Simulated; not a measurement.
# Ba2Zn2F8, BLYP: a self-consistent calculation at fixed positions

Program: an electronic-structure code (development build), plane waves with its own PAW datasets. The cell is a crystal's, with a point defect. It was generated, and needn't be a real material.

## Input

Lengths are in Å, energies in eV and positions fractional. Keys for the starting density, mixing and convergence are left out.

```yaml
crystal:
  lattice:
    - [4.128676, -0.068619, -0.10472]
    - [2.18316, -7.486395, -0.098325]
    - [0.145831, -0.036965, -5.767054]
  atoms:
    - { symbol: Ba, position: [0.877441, 0.270054, 0.503296] }
    - { symbol: Ba, position: [0.124623, 0.717894, 0.025366] }
    - { symbol: Zn, position: [0.40641, 0.176586, 0.998475] }
    - { symbol: Zn, position: [0.539432, 0.850316, 0.48526] }
    - { symbol: F, position: [0.275152, 0.409213, 0.777052] }
    - { symbol: F, position: [0.715314, 0.603348, 0.288407] }
    - { symbol: F, position: [0.335965, 0.320012, 0.292521] }
    - { symbol: F, position: [0.654561, 0.650802, 0.769278] }
    - { symbol: F, position: [0.461236, 0.068038, 0.716342] }
    - { symbol: F, position: [0.501616, 0.965996, 0.197142] }
    - { symbol: F, position: [0.920573, 0.158491, 0.965447] }
    - { symbol: F, position: [0.096205, 0.843, 0.501253] }
kpoints:
  mp_grid: { grid: [5, 3, 3], shift: [0.0, 0.5, 0.5] }
magnetization:
  spin_polarized: false
scf:
  occupations: { method: fermi_dirac }
  lower_state_search: "off"
hamiltonian:
  pseudopotentials: { kind: paw }
  xc: blyp
basis:
  ecutwfc: 420
```

## Result

- Free energy: -25094.4133 eV per cell, -2091.2011 eV per atom (its zero depends on the PAW datasets)
- Energy extrapolated to zero smearing: -25094.4133 eV per cell
- Valence electrons: 100
- k-points at the start of the run: 23
- Spin: not polarised

Electrons near each atom are the smooth valence density's integral over a sphere (radii in Å: Ba 1.40, Zn 1.40, F 0.96). The spheres may overlap, only waves up to 11 Å⁻¹ are summed, and the values aren't ionic charges.

| Atom | Electrons |
|---|---|
| Ba 1 | 7.40 |
| Ba 2 | 7.34 |
| Zn 3 | 11.92 |
| Zn 4 | 11.73 |
| F 5 | 6.70 |
| F 6 | 6.71 |
| F 7 | 6.76 |
| F 8 | 6.70 |
| F 9 | 6.77 |
| F 10 | 6.78 |
| F 11 | 6.73 |
| F 12 | 6.74 |

Long-wave Fourier components of the smooth valence density, as its integral over the cell times exp(-iG·r), in electrons:

| h k l | d, Å | Re | Im |
|---|---|---|---|
| 0 1 0 | 7.449 | 10.9 | -2.69 |
| 0 0 1 | 5.761 | -0.85 | 0.26 |
| 0 1 1 | 4.582 | 2.76 | -15.3 |
| 0 1 -1 | 4.532 | -3.84 | -12.9 |
| 1 1 0 | 4.007 | -21.1 | -2.56 |
| 1 0 0 | 3.941 | -20.2 | -5.17 |
| 0 2 0 | 3.724 | -14.5 | -2.75 |
| 1 1 1 | 3.373 | -3.23 | 13.9 |
| 1 0 1 | 3.324 | 3.33 | -5.47 |
| 1 2 0 | 3.223 | 6.83 | 2.30 |
| 1 1 -1 | 3.212 | 0.46 | 8.58 |
| 1 0 -1 | 3.187 | -1.07 | -7.78 |
| 0 2 1 | 3.144 | 6.45 | -24.0 |
| 1 -1 0 | 3.123 | 1.70 | -2.68 |

This state isn't known to be the ground state.
